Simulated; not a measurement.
# Hg2Gd2S4, PBE +U: a self-consistent calculation at fixed positions

Program: an electronic-structure code (development build), plane waves with its own PAW datasets. The cell is a known structure type with other elements put in, at an estimated volume. It was generated, and needn't be a real material.

## Input

Lengths are in Å, energies in eV and positions fractional. Keys for the starting density, mixing and convergence are left out.

```yaml
crystal:
  lattice:
    - [8.27428, 0.0, 0.0]
    - [-2.06857, 1.194287, 6.844204]
    - [-2.06857, -3.582873, 0.0]
  atoms:
    - { symbol: Hg, position: [0.0, 0.0, 0.0] }
    - { symbol: Hg, position: [0.5, 0.0, 0.0] }
    - { symbol: Gd, position: [0.0, 0.5, 0.5], spin: 7.0 }
    - { symbol: Gd, position: [0.5, 0.5, 0.5], spin: 7.0 }
    - { symbol: S, position: [0.24472, 0.73416, 0.24472] }
    - { symbol: S, position: [0.74472, 0.73416, 0.24472] }
    - { symbol: S, position: [0.25528, 0.26584, 0.75528] }
    - { symbol: S, position: [0.75528, 0.26584, 0.75528] }
kpoints:
  mp_grid: { grid: [3, 3, 5], shift: [0.5, 0.0, 0.0] }
magnetization:
  spin_polarized: true
scf:
  occupations: { method: fermi_dirac }
hamiltonian:
  pseudopotentials: { kind: paw }
  xc: pbe
  hubbard:
    sites: [{ species: Gd, l: f, u_eff: 3.53 }]
    projectors: all-electron-ortho-atomic
basis:
  ecutwfc: 420
```

## Result

- Free energy: -49908.0416 eV per cell, -6238.5052 eV per atom (its zero depends on the PAW datasets)
- Energy extrapolated to zero smearing: -49907.9547 eV per cell
- Valence electrons: 100
- k-points at the start of the run: 23
- Spin: collinear
- Total spin moment of the cell: about 14.6 μB

Electrons near each atom are the smooth valence density's integral over a sphere (radii in Å: Hg 1.40, Gd 1.40, S 1.32). The spheres may overlap, only waves up to 11 Å⁻¹ are summed, and the values aren't ionic charges. The spin moments are the program's own, from other spheres that don't overlap.

| Atom | Electrons | Spin moment, μB |
|---|---|---|
| Hg 1 | 18.44 | 0.09 |
| Hg 2 | 18.44 | 0.09 |
| Gd 3 | 15.56 | 7.01 |
| Gd 4 | 15.56 | 7.01 |
| S 5 | 5.27 | 0.00 |
| S 6 | 5.27 | 0.00 |
| S 7 | 5.27 | 0.00 |
| S 8 | 5.27 | 0.00 |

Long-wave Fourier components of the smooth valence density, as its integral over the cell times exp(-iG·r), in electrons:

| h k l | d, Å | Re | Im |
|---|---|---|---|
| 0 1 0 | 6.844 | 2.74 | 0.00 |
| 0 0 1 | 3.530 | 5.32 | 0.00 |
| 2 0 -1 | 3.530 | 5.32 | 0.00 |
| 2 -1 0 | 3.530 | 5.32 | 0.00 |
| 0 2 0 | 3.422 | 38.0 | 0.00 |
| 0 1 -1 | 3.383 | 37.4 | 0.00 |
| 2 -1 -1 | 3.383 | 37.4 | 0.00 |
| 2 0 0 | 3.383 | 37.4 | 0.00 |
| 0 1 1 | 2.938 | 55.1 | 0.00 |
| 2 1 -1 | 2.938 | 55.1 | 0.00 |
| 2 -2 0 | 2.938 | 55.1 | 0.00 |
| 0 2 -1 | 2.700 | 5.54 | 0.00 |
| 2 -2 -1 | 2.700 | 5.54 | 0.00 |
| 2 1 0 | 2.700 | 5.53 | 0.00 |

This state isn't known to be the ground state.
